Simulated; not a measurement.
# O4ClBi2Cu, r2SCAN with spin-orbit coupling: a self-consistent calculation at fixed positions

Program: an electronic-structure code (development build), plane waves with its own PAW datasets. The cell is a known structure type with other elements put in, at an estimated volume. It was generated, and needn't be a real material.

## Input

Lengths are in Å, energies in eV and positions fractional. Keys for the starting density, mixing and convergence are left out.

```yaml
crystal:
  lattice:
    - [3.607832, 0.0, 0.0]
    - [0.0, 3.607832, 0.0]
    - [0.0, 0.0, 8.825517]
  atoms:
    - { symbol: O, position: [0.5, 0.0, 0.855] }
    - { symbol: O, position: [0.0, 0.5, 0.855] }
    - { symbol: O, position: [0.5, 0.0, 0.145] }
    - { symbol: O, position: [0.0, 0.5, 0.145] }
    - { symbol: Cl, position: [0.0, 0.0, 0.0] }
    - { symbol: Bi, position: [0.5, 0.5, 0.7403] }
    - { symbol: Bi, position: [0.5, 0.5, 0.2597] }
    - { symbol: Cu, position: [0.0, 0.0, 0.5], spin: 1, spin_axis: [1.0, 0.0, 0.0] }
kpoints:
  mp_grid: { grid: [5, 5, 2], shift: [0.0, 0.0, 0.5] }
magnetization:
  noncollinear: true
  spin_orbit: true
scf:
  occupations: { method: fermi_dirac }
hamiltonian:
  pseudopotentials: { kind: paw_fr }
  xc: r2scan
basis:
  ecutwfc: 500
```

## Result

- Free energy: -34726.4389 eV per cell, -4340.8049 eV per atom (its zero depends on the PAW datasets)
- Energy extrapolated to zero smearing: -34726.3727 eV per cell
- Valence electrons: 80
- k-points at the start of the run: 9
- Spin: spinor wavefunctions
- Total spin moment of the cell: about (2.3, 0.0, 0.0) μB

Electrons near each atom are the smooth valence density's integral over a sphere (radii in Å: O 0.95, Cl 1.28, Bi 1.40, Cu 1.40). The spheres may overlap, only waves up to 11 Å⁻¹ are summed, and the values aren't ionic charges. The spin moments are the program's own, under a smooth weight round each atom that overlaps its neighbours', so an atom can show some of a neighbour's spin and they needn't add up to the total.

| Atom | Electrons | Spin moment (x, y, z), μB |
|---|---|---|
| O 1 | 5.74 | 0.32, 0.00, 0.00 |
| O 2 | 5.74 | 0.32, 0.00, 0.00 |
| O 3 | 5.74 | 0.32, 0.00, 0.00 |
| O 4 | 5.74 | 0.32, 0.00, 0.00 |
| Cl 5 | 6.05 | 1.00, 0.00, 0.00 |
| Bi 6 | 13.19 | 0.02, 0.00, 0.00 |
| Bi 7 | 13.19 | 0.02, 0.00, 0.00 |
| Cu 8 | 18.09 | 0.00, 0.00, 0.00 |

Long-wave Fourier components of the smooth valence density, as its integral over the cell times exp(-iG·r), in electrons:

| h k l | d, Å | Re | Im |
|---|---|---|---|
| 0 0 1 | 8.825 | 0.65 | 0.00 |
| 0 0 2 | 4.413 | -4.87 | 0.00 |
| 0 1 0 | 3.608 | 1.26 | 0.00 |
| 1 0 0 | 3.608 | 1.26 | 0.00 |
| 0 1 1 | 3.340 | -10.2 | 0.00 |
| 0 1 -1 | 3.340 | -10.2 | 0.00 |
| 1 0 1 | 3.340 | -10.2 | 0.00 |
| 1 0 -1 | 3.340 | -10.2 | 0.00 |
| 0 0 3 | 2.942 | -24.4 | 0.00 |
| 0 1 2 | 2.793 | 31.6 | 0.00 |
| 0 1 -2 | 2.793 | 31.6 | 0.00 |
| 1 0 2 | 2.793 | 31.6 | 0.00 |
| 1 0 -2 | 2.793 | 31.6 | 0.00 |
| 1 1 0 | 2.551 | 13.1 | 0.00 |

This state isn't known to be the ground state.
